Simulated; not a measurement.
# NaCrC2, PBEsol: a self-consistent calculation at fixed positions

Program: an electronic-structure code (development build), plane waves with its own PAW datasets. The cell is a known structure type with other elements put in, then strained and with its atoms displaced. It was generated, and needn't be a real material.

## Input

Lengths are in Å, energies in eV and positions fractional. Keys for the starting density, mixing and convergence are left out.

```yaml
crystal:
  lattice:
    - [1.594612, 2.691339, 0.012951]
    - [-1.63105, 2.712377, -0.005622]
    - [0.045715, -1.793591, 5.65182]
  atoms:
    - { symbol: Na, position: [0.496179, 0.507318, 0.514254] }
    - { symbol: Cr, position: [0.974973, 0.010855, 0.996516] }
    - { symbol: C, position: [0.265266, 0.308953, 0.797853] }
    - { symbol: C, position: [0.721143, 0.732842, 0.22157] }
kpoints:
  mp_grid: { grid: [7, 7, 3], shift: [0.0, 0.0, 0.5] }
magnetization:
  spin_polarized: false
scf:
  occupations: { method: fermi_dirac, width: 0.0551 }
  lower_state_search: "off"
hamiltonian:
  pseudopotentials: { kind: paw }
  xc: pbesol
basis:
  ecutwfc: 420
```

## Result

- Free energy: -5313.1920 eV per cell, -1328.2980 eV per atom (its zero depends on the PAW datasets)
- Energy extrapolated to zero smearing: -5313.1786 eV per cell
- Valence electrons: 31
- k-points at the start of the run: 74
- Spin: not polarised

Electrons near each atom are the smooth valence density's integral over a sphere (radii in Å: Na 1.40, Cr 1.40, C 1.06). The spheres may overlap, only waves up to 11 Å⁻¹ are summed, and the values aren't ionic charges.

| Atom | Electrons |
|---|---|
| Na 1 | 8.59 |
| Cr 2 | 13.54 |
| C 3 | 3.49 |
| C 4 | 3.38 |

Long-wave Fourier components of the smooth valence density, as its integral over the cell times exp(-iG·r), in electrons:

| h k l | d, Å | Re | Im |
|---|---|---|---|
| 0 0 1 | 5.654 | 5.83 | 0.89 |
| 0 0 2 | 2.827 | 11.4 | -0.27 |
| 0 1 0 | 2.745 | 1.31 | -0.19 |
| 1 0 0 | 2.723 | 1.60 | 1.17 |
| 1 1 -1 | 2.667 | 2.74 | 0.17 |
| 0 1 -1 | 2.654 | 10.9 | -0.22 |
| 1 0 -1 | 2.610 | 10.8 | 1.45 |
| 1 1 0 | 2.576 | 11.0 | 0.94 |
| 1 0 1 | 2.321 | 16.2 | 0.89 |
| 0 1 1 | 2.319 | 16.0 | -1.69 |
| 1 1 -2 | 2.276 | 16.1 | 1.35 |
| 0 1 -2 | 2.162 | 0.86 | -1.50 |
| 1 0 -2 | 2.126 | 0.64 | -0.44 |
| 1 1 1 | 2.116 | -0.08 | 1.62 |

This state isn't known to be the ground state.
